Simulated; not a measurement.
# Ni2Ga2O6, PBE: a self-consistent calculation at fixed positions

Program: an electronic-structure code (development build), plane waves with its own PAW datasets. The cell is a known structure type with other elements put in, at an estimated volume. It was generated, and needn't be a real material.

## Input

Lengths are in Å, energies in eV and positions fractional. Keys for the starting density, mixing and convergence are left out.

```yaml
crystal:
  lattice:
    - [4.69847539, 0.0, 0.0]
    - [-2.34923819, 4.06900526, 0.0]
    - [-2.34923819, 1.35633542, 4.82254265]
  atoms:
    - { symbol: Ni, position: [0.0, 0.0, 0.0] }
    - { symbol: Ni, position: [0.5, 0.5, 0.5] }
    - { symbol: Ga, position: [0.25, 0.75, 0.75] }
    - { symbol: Ga, position: [0.75, 0.25, 0.25] }
    - { symbol: O, position: [0.94093, 0.75, 0.75] }
    - { symbol: O, position: [0.25, 0.44093, 0.75] }
    - { symbol: O, position: [0.55907, 0.05907, 0.75] }
    - { symbol: O, position: [0.05907, 0.25, 0.25] }
    - { symbol: O, position: [0.75, 0.55907, 0.25] }
    - { symbol: O, position: [0.44093, 0.94093, 0.25] }
kpoints:
  mp_grid: { grid: [5, 5, 4], shift: [0.5, 0.5, 0.0] }
magnetization:
  spin_polarized: true
  magnetic_field: 5.84
scf:
  occupations: { method: cold, width: 0.0368 }
hamiltonian:
  pseudopotentials: { kind: paw }
  xc: pbe
total_charge: 1
basis:
  ecutwfc: 420
```

## Result

- Free energy: -22639.7157 eV per cell, -2263.9716 eV per atom (its zero depends on the PAW datasets)
- Energy extrapolated to zero smearing: -22639.7154 eV per cell
- Valence electrons: 97
- k-points at the start of the run: 33
- Spin: collinear
- Total spin moment of the cell: about 1.0 μB

Electrons near each atom are the smooth valence density's integral over a sphere (radii in Å: Ni 1.38, Ga 1.40, O 0.95). The spheres may overlap, only waves up to 11 Å⁻¹ are summed, and the values aren't ionic charges. The spin moments are the program's own, from other spheres that don't overlap.

| Atom | Electrons | Spin moment, μB |
|---|---|---|
| Ni 1 | 17.81 | 0.54 |
| Ni 2 | 17.81 | 0.54 |
| Ga 3 | 17.71 | -0.01 |
| Ga 4 | 17.71 | -0.01 |
| O 5 | 5.97 | -0.01 |
| O 6 | 5.97 | -0.01 |
| O 7 | 5.97 | -0.01 |
| O 8 | 5.97 | -0.01 |
| O 9 | 5.97 | -0.01 |
| O 10 | 5.97 | -0.01 |

Long-wave Fourier components of the smooth valence density, as its integral over the cell times exp(-iG·r), in electrons:

| h k l | d, Å | Re | Im |
|---|---|---|---|
| 0 1 1 | 3.546 | 6.57 | 0.00 |
| 1 0 -1 | 3.546 | 6.57 | 0.00 |
| 1 -1 0 | 3.546 | 6.57 | 0.00 |
| 0 1 -1 | 2.703 | 44.6 | 0.00 |
| 1 0 1 | 2.703 | 44.6 | 0.00 |
| 1 -1 -2 | 2.703 | 44.6 | 0.00 |
| 0 0 2 | 2.411 | -14.7 | 0.00 |
| 1 1 0 | 2.349 | 28.1 | 0.00 |
| 2 -1 -1 | 2.349 | 28.1 | 0.00 |
| 1 -2 -1 | 2.349 | 28.1 | 0.00 |
| 1 1 1 | 2.112 | -16.6 | 0.00 |
| 2 -1 0 | 2.112 | 16.6 | 0.00 |
| 1 1 -1 | 2.112 | 16.6 | 0.00 |
| 2 -1 -2 | 2.112 | -16.6 | 0.00 |

This state isn't known to be the ground state.
